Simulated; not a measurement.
# Ba2SbTl, a composed functional: a self-consistent calculation at fixed positions

Program: an electronic-structure code (development build), plane waves with its own PAW datasets. The cell is a known structure type with other elements put in, then strained and with its atoms displaced. It was generated, and needn't be a real material.

## Input

Lengths are in Å, energies in eV and positions fractional. Keys for the starting density, mixing and convergence are left out.

```yaml
crystal:
  lattice:
    - [2.273404, 3.933674, -0.000544]
    - [-2.26418, 3.928348, -2.2e-05]
    - [-0.003993, -2.621244, 7.961933]
  atoms:
    - { symbol: Ba, position: [0.205804, 0.238673, 0.710651] }
    - { symbol: Ba, position: [0.755508, 0.732586, 0.280598] }
    - { symbol: Sb, position: [0.44718, 0.548001, 0.508667] }
    - { symbol: Tl, position: [0.966467, 0.98039, 0.008165] }
kpoints:
  mp_grid: { grid: [5, 5, 3], shift: [0.0, 0.0, 0.0] }
magnetization:
  spin_polarized: false
scf:
  occupations: { method: fermi_dirac }
  lower_state_search: "off"
hamiltonian:
  pseudopotentials: { kind: paw }
  xc: { exchange: { slater: 0.24, pbe: 0.76 }, correlation: pbe }
basis:
  ecutwfc: 420
```

## Result

- Free energy: -29572.3374 eV per cell, -7393.0844 eV per atom (its zero depends on the PAW datasets)
- Energy extrapolated to zero smearing: -29572.2698 eV per cell
- Valence electrons: 48
- k-points at the start of the run: 38
- Spin: not polarised

Electrons near each atom are the smooth valence density's integral over a sphere (radii in Å: Ba 1.40, Sb 1.40, Tl 1.40). The spheres may overlap, only waves up to 11 Å⁻¹ are summed, and the values aren't ionic charges.

| Atom | Electrons |
|---|---|
| Ba 1 | 7.50 |
| Ba 2 | 7.47 |
| Sb 3 | 13.40 |
| Tl 4 | 11.28 |

Long-wave Fourier components of the smooth valence density, as its integral over the cell times exp(-iG·r), in electrons:

| h k l | d, Å | Re | Im |
|---|---|---|---|
| 0 0 1 | 7.962 | -5.79 | 0.06 |
| 0 0 2 | 3.981 | 10.4 | -2.63 |
| 1 0 0 | 3.881 | -0.25 | -1.56 |
| 1 1 -1 | 3.879 | -1.99 | 2.52 |
| 0 1 0 | 3.874 | -1.97 | 4.30 |
| 1 0 -1 | 3.737 | 8.32 | 5.25 |
| 1 1 0 | 3.734 | 9.15 | 1.07 |
| 0 1 -1 | 3.729 | 9.16 | -1.71 |
| 1 0 1 | 3.285 | 24.0 | 4.94 |
| 1 1 -2 | 3.284 | 23.8 | 5.71 |
| 0 1 1 | 3.281 | 24.2 | -1.96 |
| 1 0 -2 | 3.037 | 0.43 | -1.55 |
| 1 1 1 | 3.035 | 0.06 | 2.72 |
| 0 1 -2 | 3.033 | 1.05 | 3.38 |

This state isn't known to be the ground state.
